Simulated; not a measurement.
# H6Au2C6, a composed functional: a self-consistent calculation at fixed positions

Program: an electronic-structure code (development build), plane waves with its own PAW datasets. The cell is a known structure type with other elements put in, then strained and with its atoms displaced. It was generated, and needn't be a real material.

## Input

Lengths are in Å, energies in eV and positions fractional. Keys for the starting density, mixing and convergence are left out.

```yaml
crystal:
  lattice:
    - [6.239065, -0.043127, -0.036131]
    - [-3.156881, 5.29573, -0.017259]
    - [-0.020413, -0.023044, 3.36059]
  atoms:
    - { symbol: H, position: [0.227394, 0.114991, 0.236245] }
    - { symbol: H, position: [0.085097, 0.240051, 0.762715] }
    - { symbol: H, position: [0.861692, 0.087583, 0.229655] }
    - { symbol: H, position: [0.775925, 0.866749, 0.758097] }
    - { symbol: H, position: [0.921935, 0.764567, 0.244847] }
    - { symbol: H, position: [0.153524, 0.916882, 0.772244] }
    - { symbol: Au, position: [0.330796, 0.648835, 0.252883] }
    - { symbol: Au, position: [0.644571, 0.312187, 0.761466] }
    - { symbol: C, position: [0.391019, 0.302889, 0.247869] }
    - { symbol: C, position: [0.099619, 0.402832, 0.752038] }
    - { symbol: C, position: [0.669325, 0.084799, 0.24746] }
    - { symbol: C, position: [0.608215, 0.69669, 0.749612] }
    - { symbol: C, position: [0.922917, 0.628428, 0.223563] }
    - { symbol: C, position: [0.307159, 0.905923, 0.767827] }
kpoints:
  mp_grid: { grid: [4, 4, 5], shift: [0.5, 0.5, 0.5] }
magnetization:
  spin_polarized: false
scf:
  occupations: { method: fermi_dirac }
  lower_state_search: "off"
hamiltonian:
  pseudopotentials: { kind: paw }
  xc: { exchange: rpw86, correlation: pbe }
basis:
  ecutwfc: 420
```

## Result

- Free energy: -28055.0328 eV per cell, -2003.9309 eV per atom (its zero depends on the PAW datasets)
- Energy extrapolated to zero smearing: -28054.9438 eV per cell
- Valence electrons: 68
- k-points at the start of the run: 40
- Spin: not polarised

Electrons near each atom are the smooth valence density's integral over a sphere (radii in Å: H 0.66, Au 1.40, C 1.06). The spheres may overlap, only waves up to 11 Å⁻¹ are summed, and the values aren't ionic charges.

| Atom | Electrons |
|---|---|
| H 1 | 0.91 |
| H 2 | 1.07 |
| H 3 | 0.78 |
| H 4 | 0.97 |
| H 5 | 1.27 |
| H 6 | 1.02 |
| Au 7 | 17.98 |
| Au 8 | 17.94 |
| C 9 | 3.71 |
| C 10 | 3.83 |
| C 11 | 3.60 |
| C 12 | 3.71 |
| C 13 | 3.86 |
| C 14 | 3.77 |

Long-wave Fourier components of the smooth valence density, as its integral over the cell times exp(-iG·r), in electrons:

| h k l | d, Å | Re | Im |
|---|---|---|---|
| 1 -1 0 | 5.403 | -14.1 | 0.24 |
| 1 0 0 | 5.336 | -17.2 | -2.04 |
| 0 1 0 | 5.273 | -14.5 | -1.21 |
| 0 0 1 | 3.360 | 1.82 | 0.01 |
| 2 -1 0 | 3.119 | 19.0 | 0.71 |
| 1 -2 0 | 3.081 | 17.5 | -4.38 |
| 1 1 0 | 3.044 | 17.1 | 5.36 |
| 1 0 -1 | 2.866 | 14.6 | 2.07 |
| 1 -1 -1 | 2.858 | -15.5 | -0.45 |
| 0 1 -1 | 2.852 | -15.3 | -2.58 |
| 1 -1 1 | 2.849 | 14.5 | -2.21 |
| 1 0 1 | 2.822 | -14.4 | -0.66 |
| 0 1 1 | 2.816 | 15.0 | 1.35 |
| 2 -2 0 | 2.701 | -13.2 | 1.13 |

This state isn't known to be the ground state.
